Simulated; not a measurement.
# Si2Co2Y, PBE: a self-consistent calculation at fixed positions

Program: an electronic-structure code (development build), plane waves with its own PAW datasets. The cell is a known structure type with other elements put in, at an estimated volume. It was generated, and needn't be a real material.

## Input

Lengths are in Å, energies in eV and positions fractional. Keys for the starting density, mixing and convergence are left out.

```yaml
crystal:
  lattice:
    - [0.0, 4.020907, 0.0]
    - [4.020907, 0.0, 0.0]
    - [2.010454, 2.010454, -4.849667]
  atoms:
    - { symbol: Si, position: [0.37, 0.37, 0.26] }
    - { symbol: Si, position: [0.63, 0.63, 0.74] }
    - { symbol: Co, position: [0.75, 0.25, 0.5] }
    - { symbol: Co, position: [0.25, 0.75, 0.5] }
    - { symbol: "Y", position: [0.0, 0.0, 0.0] }
kpoints:
  mp_grid: { grid: [5, 5, 4], shift: [0.5, 0.5, 0.5] }
magnetization:
  spin_polarized: false
scf:
  occupations: { method: fermi_dirac, width: 0.0171 }
  lower_state_search: "off"
hamiltonian:
  pseudopotentials: { kind: paw }
  xc: pbe
basis:
  ecutwfc: 420
```

## Result

- Free energy: -15376.5710 eV per cell, -3075.3142 eV per atom (its zero depends on the PAW datasets)
- Energy extrapolated to zero smearing: -15376.5682 eV per cell
- Valence electrons: 53
- k-points at the start of the run: 30
- Spin: not polarised

Electrons near each atom are the smooth valence density's integral over a sphere (radii in Å: Si 1.40, Co 1.39, Y 1.40). The spheres may overlap, only waves up to 11 Å⁻¹ are summed, and the values aren't ionic charges.

| Atom | Electrons |
|---|---|
| Si 1 | 3.69 |
| Si 2 | 3.69 |
| Co 3 | 16.90 |
| Co 4 | 16.90 |
| Y 5 | 8.87 |

Long-wave Fourier components of the smooth valence density, as its integral over the cell times exp(-iG·r), in electrons:

| h k l | d, Å | Re | Im |
|---|---|---|---|
| 0 0 1 | 4.850 | -22.5 | 0.00 |
| 0 1 0 | 3.714 | 4.10 | 0.00 |
| 0 1 1 | 3.714 | 4.10 | 0.00 |
| 1 0 0 | 3.714 | 4.10 | 0.00 |
| 1 0 1 | 3.714 | 4.10 | 0.00 |
| 1 1 1 | 2.843 | -17.9 | 0.00 |
| 1 -1 0 | 2.843 | -17.9 | 0.00 |
| 0 1 -1 | 2.520 | 5.03 | 0.00 |
| 1 0 -1 | 2.520 | 5.03 | 0.00 |
| 0 1 2 | 2.520 | 5.04 | 0.00 |
| 1 0 2 | 2.520 | 5.04 | 0.00 |
| 1 1 0 | 2.453 | 26.3 | 0.00 |
| 1 -1 1 | 2.453 | 26.2 | 0.00 |
| 1 -1 -1 | 2.453 | 26.2 | 0.00 |

This state isn't known to be the ground state.
